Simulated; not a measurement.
# Ag4Hg2S4, PBEsol with spin-orbit coupling: a self-consistent calculation at fixed positions

Program: an electronic-structure code (development build), plane waves with its own PAW datasets. The cell is strained, with displaced atoms. It was generated, and needn't be a real material.

## Input

Lengths are in Å, energies in eV and positions fractional. Keys for the starting density, mixing and convergence are left out.

```yaml
crystal:
  lattice:
    - [4.136602, -0.094923, 0.06051]
    - [-0.188112, 8.425181, -0.084546]
    - [-1.889732, -0.020903, 6.249919]
  atoms:
    - { symbol: Ag, position: [0.653353, 0.155918, 0.401072] }
    - { symbol: Ag, position: [0.360158, 0.641, 0.094667] }
    - { symbol: Ag, position: [0.390888, 0.858086, 0.592033] }
    - { symbol: Ag, position: [0.625002, 0.338146, 0.896527] }
    - { symbol: Hg, position: [0.00133, 0.015397, 0.002482] }
    - { symbol: Hg, position: [0.997983, 0.514711, 0.503383] }
    - { symbol: S, position: [0.212342, 0.36974, 0.245658] }
    - { symbol: S, position: [0.805184, 0.865991, 0.253113] }
    - { symbol: S, position: [0.764819, 0.620992, 0.756123] }
    - { symbol: S, position: [0.187558, 0.12341, 0.746124] }
kpoints:
  mp_grid: { grid: [5, 2, 3], shift: [0.5, 0.5, 0.5] }
magnetization:
  noncollinear: true
  spin_orbit: true
scf:
  occupations: { method: gaussian, width: 0.0252 }
hamiltonian:
  pseudopotentials: { kind: paw_fr }
  xc: pbesol
basis:
  ecutwfc: 420
```

## Result

- Free energy: -61053.5001 eV per cell, -6105.3500 eV per atom (its zero depends on the PAW datasets)
- Energy extrapolated to zero smearing: -61053.5001 eV per cell
- Valence electrons: 140
- k-points at the start of the run: 15
- Spin: spinor wavefunctions, with every site's spin moment under 0.01 μB

Electrons near each atom are the smooth valence density's integral over a sphere (radii in Å: Ag 1.40, Hg 1.40, S 1.32). The spheres may overlap, only waves up to 11 Å⁻¹ are summed, and the values aren't ionic charges.

| Atom | Electrons |
|---|---|
| Ag 1 | 17.88 |
| Ag 2 | 17.90 |
| Ag 3 | 17.87 |
| Ag 4 | 17.92 |
| Hg 5 | 18.76 |
| Hg 6 | 18.63 |
| S 7 | 5.20 |
| S 8 | 5.24 |
| S 9 | 5.27 |
| S 10 | 5.41 |

Long-wave Fourier components of the smooth valence density, as its integral over the cell times exp(-iG·r), in electrons:

| h k l | d, Å | Re | Im |
|---|---|---|---|
| 0 1 0 | 8.417 | 0.31 | -2.34 |
| 0 0 1 | 6.276 | -0.34 | 0.25 |
| 0 1 -1 | 5.079 | 0.85 | -3.61 |
| 0 1 1 | 4.985 | 2.26 | -2.96 |
| 0 2 0 | 4.209 | 11.1 | -6.29 |
| 1 0 0 | 3.974 | -6.00 | 2.08 |
| 1 0 -1 | 3.875 | 1.18 | -0.73 |
| 1 -1 0 | 3.663 | -23.9 | 2.66 |
| 1 -1 -1 | 3.568 | 23.8 | 1.09 |
| 0 2 -1 | 3.528 | 16.6 | -2.61 |
| 1 1 0 | 3.527 | 24.6 | 1.12 |
| 1 1 -1 | 3.473 | 22.9 | 3.29 |
| 0 2 1 | 3.464 | -17.7 | -2.30 |
| 0 0 2 | 3.138 | 32.4 | -0.05 |

This state isn't known to be the ground state.
